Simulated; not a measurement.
# Eu2Si2S8K2, PBE: a self-consistent calculation at fixed positions

Program: an electronic-structure code (development build), plane waves with its own PAW datasets. The cell is a crystal's, with a point defect. It was generated, and needn't be a real material. It carries a charge of -1 e.

## Input

Lengths are in Å, energies in eV and positions fractional. Keys for the starting density, mixing and convergence are left out.

```yaml
crystal:
  lattice:
    - [6.382625, 0.036675, 0.076062]
    - [0.037565, 6.601333, 0.008777]
    - [-2.508633, -0.004095, 8.055311]
  atoms:
    - { symbol: Eu, position: [0.26562, 0.208765, 0.450192] }
    - { symbol: Eu, position: [0.736784, 0.720769, 0.54958] }
    - { symbol: Si, position: [0.706701, 0.180653, 0.315878] }
    - { symbol: S, position: [0.27572, 0.680292, 0.682646] }
    - { symbol: K, position: [0.228715, 0.193961, 0.9341] }
    - { symbol: K, position: [0.773578, 0.695542, 0.065469] }
    - { symbol: S, position: [0.475255, 0.947936, 0.708629] }
    - { symbol: S, position: [0.52644, 0.437079, 0.299082] }
    - { symbol: S, position: [0.526558, 0.447772, 0.726382] }
    - { symbol: S, position: [0.481264, 0.946983, 0.271216] }
    - { symbol: Si, position: [0.903837, 0.180517, 0.164268] }
    - { symbol: S, position: [0.095273, 0.677971, 0.835085] }
    - { symbol: S, position: [0.086337, 0.634397, 0.43519] }
    - { symbol: S, position: [0.910185, 0.132368, 0.566079] }
kpoints:
  mp_grid: { grid: [3, 3, 3], shift: [0.5, 0.0, 0.5] }
magnetization:
  spin_polarized: false
scf:
  occupations: { method: fermi_dirac }
  lower_state_search: "off"
hamiltonian:
  pseudopotentials: { kind: paw }
  xc: pbe
total_charge: -1
basis:
  ecutwfc: 420
```

## Result

- Free energy: -29085.9568 eV per cell, -2077.5683 eV per atom (its zero depends on the PAW datasets)
- Energy extrapolated to zero smearing: -29085.1028 eV per cell
- Valence electrons: 109
- k-points at the start of the run: 14
- Spin: not polarised

Electrons near each atom are the smooth valence density's integral over a sphere (radii in Å: Eu 1.40, Si 1.40, S 1.32, K 1.40). The spheres may overlap, only waves up to 11 Å⁻¹ are summed, and the values aren't ionic charges.

| Atom | Electrons |
|---|---|
| Eu 1 | 14.82 |
| Eu 2 | 14.81 |
| Si 3 | 4.55 |
| S 4 | 5.94 |
| K 5 | 7.85 |
| K 6 | 7.85 |
| S 7 | 5.43 |
| S 8 | 5.59 |
| S 9 | 5.40 |
| S 10 | 5.53 |
| Si 11 | 3.49 |
| S 12 | 5.59 |
| S 13 | 5.44 |
| S 14 | 5.48 |

Long-wave Fourier components of the smooth valence density, as the integral over the cell of the density times exp(-iG·r), in electrons:

| h k l | d, Å | Re | Im |
|---|---|---|---|
| 0 0 1 | 8.085 | -27.9 | 3.40 |
| 0 1 0 | 6.601 | -0.28 | 3.24 |
| 1 0 0 | 6.116 | -6.60 | -2.50 |
| 1 0 -1 | 5.729 | -1.04 | -1.33 |
| 0 1 1 | 5.119 | -12.3 | -3.09 |
| 0 1 -1 | 5.107 | 10.7 | 3.19 |
| 1 1 0 | 4.513 | -24.9 | -3.54 |
| 1 -1 0 | 4.460 | 23.0 | -7.00 |
| 1 1 -1 | 4.347 | 8.64 | -4.03 |
| 1 0 1 | 4.319 | 8.17 | 1.33 |
| 1 -1 -1 | 4.307 | -7.18 | -0.51 |
| 0 0 2 | 4.042 | 12.6 | 0.47 |
| 1 0 -2 | 3.928 | -8.46 | 0.56 |
| 1 1 1 | 3.630 | 6.67 | 2.47 |

This state isn't known to be the ground state. Spin polarisation was switched off, and a magnetic state may lie much lower.
